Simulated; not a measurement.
# Dy4Pt4Sn3As, PBE: a self-consistent calculation at fixed positions

Program: an electronic-structure code (development build), plane waves with its own PAW datasets. The cell is a crystal's, with a point defect. It was generated, and needn't be a real material.

## Input

Lengths are in Å, energies in eV and positions fractional. Keys for the starting density, mixing and convergence are left out.

```yaml
crystal:
  lattice:
    - [7.047667, -0.104156, -0.070054]
    - [-0.065932, 4.479153, -0.01985]
    - [-0.076625, -0.034299, 7.865202]
  atoms:
    - { symbol: Dy, position: [0.988952, 0.293469, 0.68111] }
    - { symbol: Dy, position: [0.492512, 0.741096, 0.193257] }
    - { symbol: Dy, position: [0.494029, 0.277479, 0.791347] }
    - { symbol: Dy, position: [0.005368, 0.761844, 0.322294] }
    - { symbol: Pt, position: [0.191546, 0.230888, 0.081355] }
    - { symbol: Pt, position: [0.330203, 0.762115, 0.609531] }
    - { symbol: Pt, position: [0.683561, 0.231063, 0.407583] }
    - { symbol: Pt, position: [0.810753, 0.724087, 0.912828] }
    - { symbol: Sn, position: [0.293839, 0.23815, 0.404426] }
    - { symbol: Sn, position: [0.186179, 0.721812, 0.893759] }
    - { symbol: Sn, position: [0.810771, 0.249804, 0.095299] }
    - { symbol: As, position: [0.709416, 0.738506, 0.601473] }
kpoints:
  mp_grid: { grid: [3, 4, 3], shift: [0.5, 0.0, 0.5] }
magnetization:
  spin_polarized: false
scf:
  occupations: { method: fermi_dirac }
  lower_state_search: "off"
hamiltonian:
  pseudopotentials: { kind: paw }
  xc: pbe
basis:
  ecutwfc: 420
```

## Result

- Free energy: -115439.0486 eV per cell, -9619.9207 eV per atom (its zero depends on the PAW datasets)
- Energy extrapolated to zero smearing: -115437.5094 eV per cell
- Valence electrons: 209
- k-points at the start of the run: 19
- Spin: not polarised

Electrons near each atom are the smooth valence density's integral over a sphere (radii in Å: Dy 1.40, Pt 1.40, Sn 1.40, As 1.40). The spheres may overlap, only waves up to 11 Å⁻¹ are summed, and the values aren't ionic charges.

| Atom | Electrons |
|---|---|
| Dy 1 | 18.00 |
| Dy 2 | 17.92 |
| Dy 3 | 17.98 |
| Dy 4 | 17.95 |
| Pt 5 | 17.13 |
| Pt 6 | 17.17 |
| Pt 7 | 17.06 |
| Pt 8 | 17.15 |
| Sn 9 | 12.55 |
| Sn 10 | 12.65 |
| Sn 11 | 12.54 |
| As 12 | 14.23 |

Long-wave Fourier components of the smooth valence density, as its integral over the cell times exp(-iG·r), in electrons:

| h k l | d, Å | Re | Im |
|---|---|---|---|
| 0 0 1 | 7.864 | -3.92 | 4.51 |
| 1 0 0 | 7.044 | 0.07 | 1.06 |
| 1 0 -1 | 5.300 | 9.13 | -1.61 |
| 1 0 1 | 5.196 | 6.95 | -4.00 |
| 0 1 0 | 4.478 | -6.51 | 2.15 |
| 0 0 2 | 3.932 | -9.23 | -3.79 |
| 0 1 -1 | 3.907 | -4.83 | 10.2 |
| 0 1 1 | 3.876 | -2.32 | -10.8 |
| 1 -1 0 | 3.830 | 0.23 | -2.35 |
| 1 1 0 | 3.729 | -3.25 | -3.61 |
| 2 0 0 | 3.522 | -7.94 | 4.13 |
| 1 0 -2 | 3.463 | 12.1 | -1.46 |
| 1 -1 -1 | 3.448 | 8.82 | 2.72 |
| 1 -1 1 | 3.440 | 12.0 | -1.80 |

This state isn't known to be the ground state.
